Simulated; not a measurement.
# Pr4O4Te2, r2SCAN: a self-consistent calculation at fixed positions

Program: an electronic-structure code (development build), plane waves with its own PAW datasets. The cell is disordered. It was generated, and needn't be a real material.

## Input

Lengths are in Å, energies in eV and positions fractional. Keys for the starting density, mixing and convergence are left out.

```yaml
crystal:
  lattice:
    - [6.237555, 1.211857, 0.035349]
    - [-0.648309, 6.821734, -0.990133]
    - [0.319184, -0.126799, 5.156755]
  atoms:
    - { symbol: Pr, position: [0.497682, 0.099719, 0.140121] }
    - { symbol: Pr, position: [0.163523, 0.729839, 0.044948] }
    - { symbol: Pr, position: [0.972149, 0.306324, 0.219321] }
    - { symbol: Pr, position: [0.810153, 0.894161, 0.580623] }
    - { symbol: O, position: [0.490421, 0.685297, 0.457916] }
    - { symbol: O, position: [0.522069, 0.585793, 0.758161] }
    - { symbol: O, position: [0.761748, 0.638786, 0.14476] }
    - { symbol: O, position: [0.897956, 0.537226, 0.694023] }
    - { symbol: Te, position: [0.280858, 0.967123, 0.618657] }
    - { symbol: Te, position: [0.292268, 0.3557, 0.646481] }
kpoints:
  mp_grid: { grid: [3, 3, 4], shift: [0.0, 0.5, 0.0] }
magnetization:
  spin_polarized: false
scf:
  occupations: { method: fermi_dirac, width: 0.1118 }
  lower_state_search: standard
hamiltonian:
  pseudopotentials: { kind: paw }
  xc: r2scan
basis:
  ecutwfc: 500
```

## Result

- Free energy: -44048.9071 eV per cell, -4404.8907 eV per atom (its zero depends on the PAW datasets)
- Energy extrapolated to zero smearing: -44048.1483 eV per cell
- Valence electrons: 108
- k-points at the start of the run: 19
- Spin: not polarised

Electrons near each atom are the smooth valence density's integral over a sphere (radii in Å: Pr 1.40, O 0.95, Te 1.40). The spheres may overlap, only waves up to 11 Å⁻¹ are summed, and the values aren't ionic charges.

| Atom | Electrons |
|---|---|
| Pr 1 | 10.55 |
| Pr 2 | 10.42 |
| Pr 3 | 10.37 |
| Pr 4 | 10.39 |
| O 5 | 5.44 |
| O 6 | 5.41 |
| O 7 | 5.43 |
| O 8 | 5.44 |
| Te 9 | 14.36 |
| Te 10 | 14.24 |

Long-wave Fourier components of the smooth valence density, as its integral over the cell times exp(-iG·r), in electrons:

| h k l | d, Å | Re | Im |
|---|---|---|---|
| 0 1 0 | 6.780 | 0.68 | 6.58 |
| 1 0 0 | 6.305 | -3.49 | -15.0 |
| 0 0 1 | 5.074 | -12.3 | 9.48 |
| 1 1 0 | 4.887 | -14.8 | -5.59 |
| 0 1 -1 | 4.466 | -0.51 | 3.51 |
| 1 -1 0 | 4.388 | 2.28 | -4.49 |
| 1 0 1 | 4.116 | 17.8 | -0.43 |
| 1 0 -1 | 3.808 | -7.75 | 10.2 |
| 0 1 1 | 3.752 | -9.18 | -2.68 |
| 1 1 -1 | 3.646 | 8.03 | 4.92 |
| 1 -1 1 | 3.643 | -12.9 | 8.18 |
| 1 1 1 | 3.406 | 0.44 | 5.09 |
| 0 2 0 | 3.390 | 2.12 | 2.20 |
| 2 0 0 | 3.153 | -7.55 | 14.1 |

This state isn't known to be the ground state.
